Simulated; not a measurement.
# Si2UOs2, r2SCAN with spin-orbit coupling: a self-consistent calculation at fixed positions

Program: an electronic-structure code (development build), plane waves with its own PAW datasets. The cell matches entry 1537976 of the Crystallography Open Database, at 1.034 times its volume per atom.

## Input

Lengths are in Å, energies in eV and positions fractional. Keys for the starting density, mixing and convergence are left out.

```yaml
crystal:
  lattice:
    - [0.0, 4.167592, 0.0]
    - [4.167592, 0.0, 0.0]
    - [2.083796, 2.083796, -4.878268]
  atoms:
    - { symbol: Si, position: [0.375, 0.375, 0.25] }
    - { symbol: Si, position: [0.625, 0.625, 0.75] }
    - { symbol: U, position: [0.0, 0.0, 0.0], spin: 2, spin_axis: [0.36562, 0.36562, -0.85594] }
    - { symbol: Os, position: [0.75, 0.25, 0.5], spin: 2, spin_axis: [0.36562, 0.36562, -0.85594] }
    - { symbol: Os, position: [0.25, 0.75, 0.5], spin: 2, spin_axis: [0.36562, 0.36562, -0.85594] }
kpoints:
  mp_grid: { grid: [5, 5, 4], shift: [0.5, 0.5, 0.0] }
magnetization:
  noncollinear: true
  spin_orbit: true
scf:
  occupations: { method: methfessel_paxton, width: 0.2398 }
hamiltonian:
  pseudopotentials: { kind: paw_fr }
  xc: r2scan
basis:
  ecutwfc: 500
```

## Result

- Free energy: -38096.5536 eV per cell, -7619.3107 eV per atom (its zero depends on the PAW datasets)
- Energy extrapolated to zero smearing: -38096.5518 eV per cell
- Valence electrons: 54
- k-points at the start of the run: 33
- Spin: spinor wavefunctions
- Total spin moment of the cell: about (0.7, 0.7, -1.6) μB

Electrons near each atom are the smooth valence density's integral over a sphere (radii in Å: Si 1.40, U 1.40, Os 1.40). The spheres may overlap, only waves up to 11 Å⁻¹ are summed, and the values aren't ionic charges. The spin moments are the program's own, under a smooth weight round each atom that overlaps its neighbours', so an atom can show some of a neighbour's spin and they needn't add up to the total.

| Atom | Electrons | Spin moment (x, y, z), μB |
|---|---|---|
| Si 1 | 4.10 | 0.00, 0.00, 0.01 |
| Si 2 | 4.10 | 0.00, 0.00, 0.01 |
| U 3 | 10.78 | 0.61, 0.61, -1.44 |
| Os 4 | 15.14 | -0.04, -0.04, 0.11 |
| Os 5 | 15.14 | -0.04, -0.04, 0.11 |

Long-wave Fourier components of the smooth valence density, as the integral over the cell of the density times exp(-iG·r), in electrons:

| h k l | d, Å | Re | Im |
|---|---|---|---|
| 0 0 1 | 4.878 | -16.1 | 0.00 |
| 0 1 0 | 3.833 | 5.00 | 0.00 |
| 0 1 1 | 3.833 | 5.00 | 0.00 |
| 1 0 0 | 3.833 | 5.00 | 0.00 |
| 1 0 1 | 3.833 | 5.00 | 0.00 |
| 1 1 1 | 2.947 | -10.6 | 0.00 |
| 1 -1 0 | 2.947 | -10.6 | 0.00 |
| 0 1 2 | 2.564 | 4.91 | 0.00 |
| 0 1 -1 | 2.564 | 4.91 | 0.00 |
| 1 0 2 | 2.564 | 4.91 | 0.00 |
| 1 0 -1 | 2.564 | 4.91 | 0.00 |
| 1 1 0 | 2.522 | 18.6 | 0.00 |
| 1 1 2 | 2.522 | 18.6 | 0.00 |
| 1 -1 1 | 2.522 | 18.6 | 0.00 |

This state isn't known to be the ground state. An open f shell has many self-consistent states, and a run often ends in a higher one.
